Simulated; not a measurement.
# Nd2Cu2Si2, a composed functional: a self-consistent calculation at fixed positions

Program: an electronic-structure code (development build), plane waves with its own PAW datasets. The cell is strained, with displaced atoms. It was generated, and needn't be a real material.

## Input

Lengths are in Å, energies in eV and positions fractional. Keys for the starting density, mixing and convergence are left out.

```yaml
crystal:
  lattice:
    - [4.223775, 0.028523, 0.006203]
    - [-2.087186, 3.542565, -0.054852]
    - [0.011524, -0.111025, 7.620288]
  atoms:
    - { symbol: Nd, position: [0.035991, 0.008427, 0.007723] }
    - { symbol: Nd, position: [0.021057, 0.01203, 0.502055] }
    - { symbol: Cu, position: [0.324024, 0.655853, 0.256681] }
    - { symbol: Cu, position: [0.703937, 0.323803, 0.756856] }
    - { symbol: Si, position: [0.345425, 0.656394, 0.734605] }
    - { symbol: Si, position: [0.668369, 0.347007, 0.256977] }
kpoints:
  mp_grid: { grid: [5, 5, 3], shift: [0.0, 0.5, 0.5] }
magnetization:
  spin_polarized: false
scf:
  occupations: { method: cold, width: 0.0613 }
  lower_state_search: "off"
hamiltonian:
  pseudopotentials: { kind: paw }
  xc: { exchange: { pbe: 0.25, b88: 0.75 }, correlation: lda }
basis:
  ecutwfc: 420
```

## Result

- Free energy: -29469.4812 eV per cell, -4911.5802 eV per atom (its zero depends on the PAW datasets)
- Energy extrapolated to zero smearing: -29469.4733 eV per cell
- Valence electrons: 74
- k-points at the start of the run: 38
- Spin: not polarised

Electrons near each atom are the smooth valence density's integral over a sphere (radii in Å: Nd 1.40, Cu 1.40, Si 1.40). The spheres may overlap, only waves up to 11 Å⁻¹ are summed, and the values aren't ionic charges.

| Atom | Electrons |
|---|---|
| Nd 1 | 11.59 |
| Nd 2 | 11.62 |
| Cu 3 | 18.82 |
| Cu 4 | 18.79 |
| Si 5 | 3.55 |
| Si 6 | 3.56 |

Long-wave Fourier components of the smooth valence density, as its integral over the cell times exp(-iG·r), in electrons:

| h k l | d, Å | Re | Im |
|---|---|---|---|
| 0 0 1 | 7.618 | -0.48 | -0.45 |
| 0 0 2 | 3.809 | -18.7 | 1.44 |
| 1 0 0 | 3.653 | 2.49 | -1.82 |
| 1 -1 0 | 3.610 | -4.67 | 1.12 |
| 0 1 0 | 3.555 | -1.86 | -2.03 |
| 1 0 -1 | 3.310 | 25.8 | -1.53 |
| 1 -1 1 | 3.284 | 20.6 | -5.71 |
| 1 0 1 | 3.279 | -25.6 | 2.73 |
| 0 1 -1 | 3.258 | -23.5 | -2.47 |
| 1 -1 -1 | 3.240 | -20.9 | 1.84 |
| 0 1 1 | 3.186 | 23.8 | 0.42 |
| 1 0 -2 | 2.653 | 22.1 | -1.42 |
| 1 -1 2 | 2.643 | 28.1 | -5.90 |
| 0 1 -2 | 2.638 | 25.2 | 1.97 |

This state isn't known to be the ground state.
